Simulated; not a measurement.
# K2Sc2S2O8, r2SCAN: a self-consistent calculation at fixed positions

Program: an electronic-structure code (development build), plane waves with its own PAW datasets. The cell is a known structure type with other elements put in, then strained and with its atoms displaced. It was generated, and needn't be a real material.

## Input

Lengths are in Å, energies in eV and positions fractional. Keys for the starting density, mixing and convergence are left out.

```yaml
crystal:
  lattice:
    - [2.557099, 4.678895, -0.05322]
    - [-2.828483, 4.835578, -0.037227]
    - [-0.026585, -0.086802, 9.07844]
  atoms:
    - { symbol: K, position: [0.029429, 0.99124, 0.010222] }
    - { symbol: K, position: [0.026425, 0.004203, 0.511726] }
    - { symbol: Sc, position: [0.338032, 0.311359, 0.305334] }
    - { symbol: Sc, position: [0.656561, 0.655571, 0.826331] }
    - { symbol: S, position: [0.310933, 0.34486, 0.698827] }
    - { symbol: S, position: [0.718368, 0.657267, 0.20076] }
    - { symbol: O, position: [0.341977, 0.361466, 0.537643] }
    - { symbol: O, position: [0.688326, 0.698428, 0.040898] }
    - { symbol: O, position: [0.351852, 0.056157, 0.778132] }
    - { symbol: O, position: [0.924252, 0.429617, 0.258059] }
    - { symbol: O, position: [0.591476, 0.373921, 0.777967] }
    - { symbol: O, position: [0.658063, 0.919643, 0.26934] }
    - { symbol: O, position: [0.10886, 0.580462, 0.75044] }
    - { symbol: O, position: [0.426275, 0.651555, 0.269485] }
kpoints:
  mp_grid: { grid: [4, 4, 2], shift: [0.5, 0.5, 0.5] }
magnetization:
  spin_polarized: false
scf:
  occupations: { method: fermi_dirac, width: 0.011 }
  lower_state_search: "off"
hamiltonian:
  pseudopotentials: { kind: paw }
  xc: r2scan
basis:
  ecutwfc: 500
```

## Result

- Free energy: -13721.4225 eV per cell, -980.1016 eV per atom (its zero depends on the PAW datasets)
- Energy extrapolated to zero smearing: -13721.4217 eV per cell
- Valence electrons: 100
- k-points at the start of the run: 16
- Spin: not polarised

Electrons near each atom are the smooth valence density's integral over a sphere (radii in Å: K 1.40, Sc 1.40, S 1.32, O 0.95). The spheres may overlap, only waves up to 11 Å⁻¹ are summed, and the values aren't ionic charges.

| Atom | Electrons |
|---|---|
| K 1 | 7.84 |
| K 2 | 7.82 |
| Sc 3 | 9.95 |
| Sc 4 | 10.31 |
| S 5 | 9.65 |
| S 6 | 10.60 |
| O 7 | 5.98 |
| O 8 | 6.04 |
| O 9 | 5.77 |
| O 10 | 6.33 |
| O 11 | 5.84 |
| O 12 | 6.05 |
| O 13 | 6.28 |
| O 14 | 5.74 |

Long-wave Fourier components of the smooth valence density, as its integral over the cell times exp(-iG·r), in electrons:

| h k l | d, Å | Re | Im |
|---|---|---|---|
| 0 0 1 | 9.077 | 1.52 | -0.60 |
| 0 1 0 | 4.801 | -10.6 | 1.87 |
| 1 1 0 | 4.751 | -9.79 | -2.02 |
| 1 0 0 | 4.569 | -9.71 | -2.35 |
| 0 0 2 | 4.538 | -25.6 | 7.43 |
| 0 1 -1 | 4.250 | -1.78 | 16.4 |
| 1 1 -1 | 4.243 | -0.17 | -19.8 |
| 0 1 1 | 4.237 | 3.67 | 13.3 |
| 1 1 1 | 4.176 | -3.66 | -10.1 |
| 1 0 -1 | 4.106 | -5.54 | 16.5 |
| 1 0 1 | 4.057 | 5.11 | 14.1 |
| 1 1 -2 | 3.314 | 14.2 | 1.44 |
| 0 1 -2 | 3.304 | 18.9 | 2.91 |
| 0 1 2 | 3.292 | 19.4 | -1.24 |

This state isn't known to be the ground state.
